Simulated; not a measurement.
# ErB6, PBE +U: a self-consistent calculation at fixed positions

Program: an electronic-structure code (development build), plane waves with its own PAW datasets. The cell is strained, with displaced atoms. It was generated, and needn't be a real material.

## Input

Lengths are in Å, energies in eV and positions fractional. Keys for the starting density, mixing and convergence are left out.

```yaml
crystal:
  lattice:
    - [4.258403, 0.149507, -0.079821]
    - [0.149507, 4.028225, -0.035678]
    - [-0.079821, -0.035678, 4.158454]
  atoms:
    - { symbol: Er, position: [0.999399, 0.013933, 0.001024], spin: 3.0 }
    - { symbol: B, position: [0.516425, 0.536325, 0.244301], spin: 0.0 }
    - { symbol: B, position: [0.491475, 0.489522, 0.827997], spin: 0.0 }
    - { symbol: B, position: [0.174562, 0.504587, 0.484589], spin: 0.0 }
    - { symbol: B, position: [0.793463, 0.46964, 0.480705], spin: 0.0 }
    - { symbol: B, position: [0.510533, 0.181493, 0.474089], spin: 0.0 }
    - { symbol: B, position: [0.499209, 0.806743, 0.529554], spin: 0.0 }
kpoints:
  mp_grid: { grid: [4, 5, 4], shift: [0.5, 0.0, 0.5] }
magnetization:
  spin_polarized: true
scf:
  occupations: { method: gaussian, width: 0.1085 }
hamiltonian:
  pseudopotentials: { kind: paw }
  xc: pbe
  hubbard:
    projectors: all-electron-ortho-atomic
    sites: [{ species: Er, l: f, u_eff: 5.48 }]
basis:
  ecutwfc: 420
```

## Result

- Free energy: -13023.1499 eV per cell, -1860.4500 eV per atom (its zero depends on the PAW datasets)
- Energy extrapolated to zero smearing: -13023.1390 eV per cell
- Valence electrons: 40
- k-points at the start of the run: 40
- Spin: collinear
- Total spin moment of the cell: about 2.4 μB

Electrons near each atom are the smooth valence density's integral over a sphere (radii in Å: Er 1.40, B 1.15). The spheres may overlap, only waves up to 11 Å⁻¹ are summed, and the values aren't ionic charges. The spin moments are the program's own, from other spheres that don't overlap.

| Atom | Electrons | Spin moment, μB |
|---|---|---|
| Er 1 | 19.88 | 2.37 |
| B 2 | 3.88 | 0.00 |
| B 3 | 3.15 | 0.00 |
| B 4 | 3.27 | 0.00 |
| B 5 | 3.71 | 0.00 |
| B 6 | 3.58 | 0.00 |
| B 7 | 3.71 | 0.00 |

Eigenvalues of the Hubbard occupation matrices (spin up; spin down):

- Er 1 4f: 1.00 1.00 1.00 1.00 1.00 1.00 1.00; 0.00 0.01 0.64 1.00 1.00 1.00 1.00

Long-wave Fourier components of the smooth valence density, as its integral over the cell times exp(-iG·r), in electrons:

| h k l | d, Å | Re | Im |
|---|---|---|---|
| 1 0 0 | 4.248 | 10.5 | 0.47 |
| 0 0 1 | 4.156 | 10.1 | -0.77 |
| 0 1 0 | 4.020 | 10.6 | -1.42 |
| 1 1 0 | 3.030 | 15.6 | -1.78 |
| 1 0 -1 | 3.027 | 15.4 | -0.18 |
| 1 0 1 | 2.917 | 15.5 | -0.22 |
| 0 1 -1 | 2.912 | 15.2 | -1.50 |
| 0 1 1 | 2.867 | 14.8 | -0.66 |
| 1 -1 0 | 2.821 | 14.1 | 1.47 |
| 1 1 -1 | 2.494 | 14.8 | -0.69 |
| 1 1 1 | 2.405 | 13.8 | -1.03 |
| 1 -1 -1 | 2.349 | 14.3 | 1.25 |
| 1 -1 1 | 2.319 | 13.7 | 0.92 |
| 2 0 0 | 2.124 | 12.7 | -0.30 |

A later search on this cell and these settings reached a state 3.2 meV per atom lower, so the state above isn't the ground state. An open f shell has many self-consistent states, and a run often ends in a higher one.
